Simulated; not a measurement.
# Tb3Tl6, PBE +U: a self-consistent calculation at fixed positions

Program: an electronic-structure code (development build), plane waves with its own PAW datasets. The cell is a known structure type with other elements put in, at an estimated volume. It was generated, and needn't be a real material.

## Input

Lengths are in Å, energies in eV and positions fractional. Keys for the starting density, mixing and convergence are left out.

```yaml
crystal:
  lattice:
    - [2.92420648, 5.06487219, 0.0]
    - [-2.92420648, 5.06487219, 0.0]
    - [0.0, 0.0, 7.98592227]
  atoms:
    - { symbol: Tb, position: [0.5, 0.5, 0.5], spin: 6.0 }
    - { symbol: Tb, position: [0.5, 0.0, 0.83333], spin: 6.0 }
    - { symbol: Tb, position: [0.0, 0.5, 0.16667], spin: 6.0 }
    - { symbol: Tl, position: [0.16667, 0.16667, 0.5] }
    - { symbol: Tl, position: [0.83333, 0.33334, 0.83333] }
    - { symbol: Tl, position: [0.66666, 0.16667, 0.16667] }
    - { symbol: Tl, position: [0.83333, 0.83333, 0.5] }
    - { symbol: Tl, position: [0.16667, 0.66666, 0.83333] }
    - { symbol: Tl, position: [0.33334, 0.83333, 0.16667] }
kpoints:
  mp_grid: { grid: [4, 4, 3], shift: [0.0, 0.0, 0.0] }
magnetization:
  spin_polarized: true
scf:
  occupations: { method: fermi_dirac }
hamiltonian:
  pseudopotentials: { kind: paw }
  xc: pbe
  hubbard:
    projectors: all-electron-ortho-atomic
    sites: [{ species: Tb, l: f, u_eff: 3.25 }]
basis:
  ecutwfc: 420
```

## Result

- Free energy: -98495.9839 eV per cell, -10943.9982 eV per atom (its zero depends on the PAW datasets)
- Energy extrapolated to zero smearing: -98495.8188 eV per cell
- Valence electrons: 135
- k-points at the start of the run: 26 (the crystal's symmetry wasn't imposed)
- Spin: collinear
- Total spin moment of the cell: about 20.2 μB

Electrons near each atom are the smooth valence density's integral over a sphere (radii in Å: Tb 1.40, Tl 1.40). The spheres may overlap, only waves up to 11 Å⁻¹ are summed, and the values aren't ionic charges. The spin moments are the program's own, from other spheres that don't overlap.

| Atom | Electrons | Spin moment, μB |
|---|---|---|
| Tb 1 | 16.70 | 6.25 |
| Tb 2 | 16.70 | 6.25 |
| Tb 3 | 16.70 | 6.25 |
| Tl 4 | 11.38 | 0.05 |
| Tl 5 | 11.38 | 0.05 |
| Tl 6 | 11.38 | 0.05 |
| Tl 7 | 11.38 | 0.05 |
| Tl 8 | 11.38 | 0.05 |
| Tl 9 | 11.38 | 0.05 |

Long-wave Fourier components of the smooth valence density, as its integral over the cell times exp(-iG·r), in electrons:

| h k l | d, Å | Re | Im |
|---|---|---|---|
| 0 1 0 | 5.065 | -5.21 | 0.00 |
| 1 0 0 | 5.065 | -5.21 | 0.00 |
| 1 1 0 | 5.065 | -5.21 | 0.00 |
| 0 1 1 | 4.277 | 4.99 | 8.65 |
| 0 1 -1 | 4.277 | 4.99 | -8.65 |
| 1 0 1 | 4.277 | 5.00 | -8.66 |
| 1 0 -1 | 4.277 | 5.00 | 8.66 |
| 1 1 1 | 4.277 | -9.99 | 0.00 |
| 1 1 -1 | 4.277 | -9.99 | 0.00 |
| 0 1 2 | 3.136 | -4.54 | 7.86 |
| 0 1 -2 | 3.136 | -4.54 | -7.86 |
| 1 0 2 | 3.136 | -4.53 | -7.86 |
| 1 0 -2 | 3.136 | -4.53 | 7.86 |
| 1 1 2 | 3.136 | 9.07 | 0.00 |

This state isn't known to be the ground state. An open f shell has many self-consistent states, and a run often ends in a higher one.
